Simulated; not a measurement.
# Ir3B2Pr, PBEsol with spin-orbit coupling: a self-consistent calculation at fixed positions

Program: an electronic-structure code (development build), plane waves with its own PAW datasets. The cell is a known structure type with other elements put in, at an estimated volume. It was generated, and needn't be a real material.

## Input

Lengths are in Å, energies in eV and positions fractional. Keys for the starting density, mixing and convergence are left out.

```yaml
crystal:
  lattice:
    - [2.79705525, 4.84464266, 0.0]
    - [-2.79705525, 4.84464266, 0.0]
    - [0.0, 0.0, 3.10716377]
  atoms:
    - { symbol: Ir, position: [0.5, 0.5, 0.5], spin: 1, spin_axis: [0.0, 0.0, 1.0] }
    - { symbol: Ir, position: [0.5, 0.0, 0.5], spin: -1, spin_axis: [0.0, 0.0, 1.0] }
    - { symbol: Ir, position: [0.0, 0.5, 0.5], spin: 1, spin_axis: [0.0, 0.0, 1.0] }
    - { symbol: B, position: [0.3333, 0.3334, 0.0] }
    - { symbol: B, position: [0.6666, 0.6667, 0.0] }
    - { symbol: Pr, position: [0.0, 0.0, 0.0], spin: -2, spin_axis: [0.0, 0.0, 1.0] }
kpoints:
  mp_grid: { grid: [4, 4, 6], shift: [0.0, 0.0, 0.0] }
magnetization:
  noncollinear: true
  spin_orbit: true
scf:
  occupations: { method: cold, width: 0.2678 }
hamiltonian:
  pseudopotentials: { kind: paw_fr }
  xc: pbesol
basis:
  ecutwfc: 420
```

## Result

- Free energy: -42647.7935 eV per cell, -7107.9656 eV per atom (its zero depends on the PAW datasets)
- Energy extrapolated to zero smearing: -42647.7649 eV per cell
- Valence electrons: 70
- k-points at the start of the run: 64
- Spin: spinor wavefunctions
- Total spin moment of the cell: about (0.0, 0.0, -1.7) μB

Electrons near each atom are the smooth valence density's integral over a sphere (radii in Å: Ir 1.40, B 1.15, Pr 1.40). The spheres may overlap, only waves up to 11 Å⁻¹ are summed, and the values aren't ionic charges. The spin moments are the program's own, under a smooth weight round each atom that overlaps its neighbours', so an atom can show some of a neighbour's spin and they needn't add up to the total.

| Atom | Electrons | Spin moment (x, y, z), μB |
|---|---|---|
| Ir 1 | 16.21 | 0.00, 0.00, 0.07 |
| Ir 2 | 16.21 | 0.00, 0.00, 0.07 |
| Ir 3 | 16.22 | 0.00, 0.00, 0.07 |
| B 4 | 3.07 | 0.00, 0.00, 0.02 |
| B 5 | 3.07 | 0.00, 0.00, 0.02 |
| Pr 6 | 10.52 | 0.00, 0.00, -1.69 |

Long-wave Fourier components of the smooth valence density, as the integral over the cell of the density times exp(-iG·r), in electrons:

| h k l | d, Å | Re | Im |
|---|---|---|---|
| 1 1 0 | 4.845 | -6.73 | 0.00 |
| 0 1 0 | 4.845 | -6.73 | 0.00 |
| 1 0 0 | 4.845 | -6.73 | 0.00 |
| 0 0 1 | 3.107 | -22.1 | 0.00 |
| 1 2 0 | 2.797 | -2.02 | 0.00 |
| 2 1 0 | 2.797 | -2.02 | 0.00 |
| 1 -1 0 | 2.797 | -2.02 | 0.00 |
| 1 1 1 | 2.615 | 11.9 | 0.00 |
| 1 1 -1 | 2.615 | 11.9 | 0.00 |
| 0 1 1 | 2.615 | 11.9 | 0.00 |
| 0 1 -1 | 2.615 | 11.9 | 0.00 |
| 1 0 1 | 2.615 | 11.9 | 0.00 |
| 1 0 -1 | 2.615 | 11.9 | 0.00 |
| 2 2 0 | 2.422 | 26.0 | 0.00 |

This state isn't known to be the ground state. An open f shell has many self-consistent states, and a run often ends in a higher one.
